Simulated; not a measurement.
# O2Pa, a composed functional: a self-consistent calculation at fixed positions

Program: an electronic-structure code (development build), plane waves with its own PAW datasets. The cell is a crystal's, with a point defect. It was generated, and needn't be a real material.

## Input

Lengths are in Å, energies in eV and positions fractional. Keys for the starting density, mixing and convergence are left out.

```yaml
crystal:
  lattice:
    - [0.080371, 2.749643, 2.733214]
    - [2.786402, -0.02441, 2.837996]
    - [2.734327, 2.802351, 0.027664]
  atoms:
    - { symbol: O, position: [0.980736, 0.999608, 0.004867] }
    - { symbol: Pa, position: [0.247403, 0.245728, 0.256112] }
    - { symbol: O, position: [0.765835, 0.732206, 0.751604] }
kpoints:
  mp_grid: { grid: [6, 6, 6], shift: [0.5, 0.5, 0.0] }
magnetization:
  spin_polarized: false
scf:
  occupations: { method: cold, width: 0.0872 }
  lower_state_search: "off"
hamiltonian:
  pseudopotentials: { kind: paw }
  xc:
    exchange: { pbe: { weight: 1.0, kappa: 0.886, mu: 0.1402 } }
    correlation: pbe
basis:
  ecutwfc: 420
```

## Result

- Free energy: -14611.0570 eV per cell, -4870.3523 eV per atom (its zero depends on the PAW datasets)
- Energy extrapolated to zero smearing: -14611.0557 eV per cell
- Valence electrons: 25
- k-points at the start of the run: 108
- Spin: not polarised

Electrons near each atom are the smooth valence density's integral over a sphere (radii in Å: O 0.95, Pa 1.40). The spheres may overlap, only waves up to 11 Å⁻¹ are summed, and the values aren't ionic charges.

| Atom | Electrons |
|---|---|
| O 1 | 5.70 |
| Pa 2 | 9.58 |
| O 3 | 5.50 |

Long-wave Fourier components of the smooth valence density, as the integral over the cell of the density times exp(-iG·r), in electrons:

| h k l | d, Å | Re | Im |
|---|---|---|---|
| 0 1 0 | 3.256 | 4.31 | -0.69 |
| 1 1 1 | 3.219 | 4.63 | 1.04 |
| 0 0 1 | 3.174 | 4.47 | -0.65 |
| 1 0 0 | 3.095 | 5.06 | 0.18 |
| 1 0 1 | 2.787 | -4.05 | 0.94 |
| 1 1 0 | 2.768 | -4.04 | 0.30 |
| 0 1 1 | 2.718 | -3.84 | -0.49 |
| 0 1 -1 | 1.992 | 7.59 | 0.56 |
| 1 2 1 | 1.988 | 7.55 | 0.67 |
| 1 1 2 | 1.957 | 7.33 | 0.11 |
| 2 1 1 | 1.937 | 7.11 | 0.38 |
| 1 -1 0 | 1.935 | 7.08 | -0.26 |
| 1 0 -1 | 1.894 | 6.79 | 0.26 |
| 1 2 0 | 1.702 | 2.54 | -1.17 |

This state isn't known to be the ground state.
